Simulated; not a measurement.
# Cr2Cl6, a composed functional: a self-consistent calculation at fixed positions

Program: an electronic-structure code (development build), plane waves with its own PAW datasets. The cell is a known structure type with other elements put in, at an estimated volume. It was generated, and needn't be a real material.

## Input

Lengths are in Å, energies in eV and positions fractional. Keys for the starting density, mixing and convergence are left out.

```yaml
crystal:
  lattice:
    - [3.01284934, 4.81947084, 0.0]
    - [3.01284934, -4.81947084, 0.0]
    - [4.08609958, 0.0, -5.92314688]
  atoms:
    - { symbol: Cr, position: [0.1417, 0.8583, 0.0] }
    - { symbol: Cr, position: [0.8583, 0.1417, 0.0] }
    - { symbol: Cl, position: [0.672, 0.332, 0.777] }
    - { symbol: Cl, position: [0.668, 0.328, 0.223] }
    - { symbol: Cl, position: [0.328, 0.668, 0.223] }
    - { symbol: Cl, position: [0.332, 0.672, 0.777] }
    - { symbol: Cl, position: [0.008, 0.008, 0.726] }
    - { symbol: Cl, position: [0.992, 0.992, 0.274] }
kpoints:
  mp_grid: { grid: [4, 4, 3], shift: [0.5, 0.5, 0.5] }
magnetization:
  spin_polarized: false
scf:
  occupations: { method: fermi_dirac }
  lower_state_search: "off"
hamiltonian:
  pseudopotentials: { kind: paw }
  xc: { exchange: { slater: 0.69, rpw86: 0.31 }, correlation: lyp }
basis:
  ecutwfc: 420
```

## Result

- Free energy: -12958.0357 eV per cell, -1619.7545 eV per atom (its zero depends on the PAW datasets)
- Energy extrapolated to zero smearing: -12957.8788 eV per cell
- Valence electrons: 70
- k-points at the start of the run: 16
- Spin: not polarised

Electrons near each atom are the smooth valence density's integral over a sphere (radii in Å: Cr 1.40, Cl 1.28). The spheres may overlap, only waves up to 11 Å⁻¹ are summed, and the values aren't ionic charges.

| Atom | Electrons |
|---|---|
| Cr 1 | 13.23 |
| Cr 2 | 13.23 |
| Cl 3 | 6.13 |
| Cl 4 | 6.13 |
| Cl 5 | 6.13 |
| Cl 6 | 6.13 |
| Cl 7 | 6.14 |
| Cl 8 | 6.14 |

Long-wave Fourier components of the smooth valence density, as its integral over the cell times exp(-iG·r), in electrons:

| h k l | d, Å | Re | Im |
|---|---|---|---|
| 0 0 1 | 5.923 | 26.7 | 0.00 |
| 0 1 1 | 4.923 | 11.7 | 0.00 |
| 1 0 1 | 4.923 | 11.7 | 0.00 |
| 1 -1 0 | 4.819 | -5.60 | 0.00 |
| 0 1 0 | 4.410 | 14.4 | 0.00 |
| 1 0 0 | 4.410 | 14.4 | 0.00 |
| 1 -1 1 | 3.738 | -7.12 | 0.00 |
| 1 -1 -1 | 3.738 | -7.12 | 0.00 |
| 0 1 2 | 3.369 | 11.9 | 0.00 |
| 1 0 2 | 3.369 | 11.9 | 0.00 |
| 1 1 1 | 2.965 | 20.7 | 0.00 |
| 0 0 2 | 2.962 | -0.73 | 0.00 |
| 0 1 -1 | 2.904 | 9.14 | 0.00 |
| 1 0 -1 | 2.904 | 9.14 | 0.00 |

This state isn't known to be the ground state.
